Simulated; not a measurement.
# ErB2Ru3, a composed functional: a self-consistent calculation at fixed positions

Program: an electronic-structure code (development build), plane waves with its own PAW datasets. The cell is a slab in vacuum. It was generated, and needn't be a real material.

## Input

Lengths are in Å, energies in eV and positions fractional. Keys for the starting density, mixing and convergence are left out.

```yaml
crystal:
  lattice:
    - [5.555538, 0.0, 0.0]
    - [-2.897887, -5.584154, 0.0]
    - [0.0, 0.0, 19.18039747]
  atoms:
    - { symbol: Er, position: [0.083331, 0.134756, 0.48932726] }
    - { symbol: B, position: [0.683251, 0.353717, 0.44316079] }
    - { symbol: B, position: [0.465535, 0.899593, 0.5337597] }
    - { symbol: Ru, position: [0.076447, 0.632767, 0.48931609] }
    - { symbol: Ru, position: [0.575572, 0.626969, 0.489796] }
    - { symbol: Ru, position: [0.658375, 0.277406, 0.55683922] }
kpoints:
  mp_grid: { grid: [4, 3, 1], shift: [0.0, 0.5, 0.0] }
magnetization:
  spin_polarized: false
scf:
  occupations: { method: fermi_dirac }
  lower_state_search: "off"
hamiltonian:
  pseudopotentials: { kind: paw }
  xc: { exchange: b88, correlation: vwn5 }
efield:
  axis: 3
  dipole_correction: true
  amplitude: 0.066
basis:
  ecutwfc: 420
```

## Result

- Free energy: -30348.5343 eV per cell, -5058.0891 eV per atom (its zero depends on the PAW datasets)
- Energy extrapolated to zero smearing: -30348.1158 eV per cell
- Valence electrons: 76
- k-points at the start of the run: 7
- Spin: not polarised

Electrons near each atom are the smooth valence density's integral over a sphere (radii in Å: Er 1.40, B 1.15, Ru 1.40). The spheres may overlap, only waves up to 11 Å⁻¹ are summed, and the values aren't ionic charges.

| Atom | Electrons |
|---|---|
| Er 1 | 19.91 |
| B 2 | 2.49 |
| B 3 | 2.62 |
| Ru 4 | 15.02 |
| Ru 5 | 15.01 |
| Ru 6 | 15.03 |

Long-wave Fourier components of the smooth valence density, as its integral over the cell times exp(-iG·r), in electrons:

| h k l | d, Å | Re | Im |
|---|---|---|---|
| 0 0 1 | 19.180 | -73.5 | 1.56 |
| 0 0 2 | 9.590 | 66.8 | -2.49 |
| 0 0 3 | 6.394 | -57.1 | 2.31 |
| 0 1 0 | 5.584 | -8.22 | -8.04 |
| 0 1 1 | 5.362 | 11.8 | 7.65 |
| 0 1 -1 | 5.362 | 3.86 | 6.57 |
| 1 -1 0 | 5.016 | 4.66 | -4.56 |
| 1 0 0 | 4.931 | 5.46 | 3.34 |
| 1 -1 1 | 4.853 | -2.86 | -0.62 |
| 1 -1 -1 | 4.853 | -7.84 | 8.31 |
| 0 1 2 | 4.826 | -14.1 | -5.53 |
| 0 1 -2 | 4.826 | 0.45 | -3.58 |
| 0 0 4 | 4.795 | 46.3 | -0.89 |
| 1 0 1 | 4.776 | -9.50 | -6.13 |

This state isn't known to be the ground state.
